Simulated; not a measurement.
# Ta2As4, PBE0: a self-consistent calculation at fixed positions

Program: an electronic-structure code (development build), plane waves with its own PAW datasets. The cell is a known structure type with other elements put in, then strained and with its atoms displaced. It was generated, and needn't be a real material.

## Input

Lengths are in Å, energies in eV and positions fractional. Keys for the starting density, mixing and convergence are left out.

```yaml
crystal:
  lattice:
    - [-0.024222, 3.351699, 0.0254]
    - [4.568254, -1.709125, 0.002856]
    - [-0.789513, 1.629578, -6.620298]
  atoms:
    - { symbol: Ta, position: [0.854483, 0.40774, 0.707485] }
    - { symbol: Ta, position: [0.132593, 0.592409, 0.301748] }
    - { symbol: As, position: [0.16645, 0.256339, 0.965477] }
    - { symbol: As, position: [0.888042, 0.743889, 0.031485] }
    - { symbol: As, position: [0.580678, 0.803037, 0.609053] }
    - { symbol: As, position: [0.404398, 0.199764, 0.39875] }
kpoints:
  mp_grid: { grid: [4, 2, 2], shift: [0, 0, 0] }
magnetization:
  spin_polarized: false
scf:
  occupations: { method: fermi_dirac }
hamiltonian:
  pseudopotentials: { kind: paw }
  xc: pbe0
basis:
  ecutwfc: 420
```

## Result

The hybrid ran on the mesh above. Its free energy and density were then corrected to a 6×4×3 mesh, by adding the change that a PBE run showed between the two meshes.

- Free energy: -39292.4521 eV per cell, -6548.7420 eV per atom (its zero depends on the PAW datasets)
- Valence electrons: 86
- k-points at the start of the run: 12
- Spin: not polarised

Electrons near each atom are the smooth valence density's integral over a sphere (radii in Å: Ta 1.40, As 1.40). The spheres may overlap, only waves up to 11 Å⁻¹ are summed, and the values aren't ionic charges.

| Atom | Electrons |
|---|---|
| Ta 1 | 11.51 |
| Ta 2 | 11.43 |
| As 3 | 14.47 |
| As 4 | 14.46 |
| As 5 | 14.39 |
| As 6 | 14.39 |

Long-wave Fourier components of the smooth valence density, as its integral over the cell times exp(-iG·r), in electrons:

| h k l | d, Å | Re | Im |
|---|---|---|---|
| 0 0 1 | 6.630 | -1.33 | 0.97 |
| 0 1 0 | 4.523 | -8.82 | -0.08 |
| 0 1 -1 | 3.964 | -2.77 | 0.05 |
| 0 1 1 | 3.544 | -2.80 | 0.28 |
| 0 0 2 | 3.315 | 12.7 | 0.82 |
| 1 -1 1 | 3.092 | 3.48 | -2.35 |
| 1 0 0 | 3.081 | 4.20 | -2.68 |
| 1 -1 0 | 3.054 | 6.64 | -2.84 |
| 1 0 1 | 3.005 | 10.5 | -2.52 |
| 0 1 -2 | 2.841 | -12.7 | 0.22 |
| 1 0 -1 | 2.622 | 32.6 | 0.18 |
| 1 -1 2 | 2.604 | 32.4 | -1.10 |
| 1 -1 -1 | 2.538 | 22.5 | -2.16 |
| 0 1 2 | 2.533 | 28.2 | -1.15 |

This state isn't known to be the ground state.
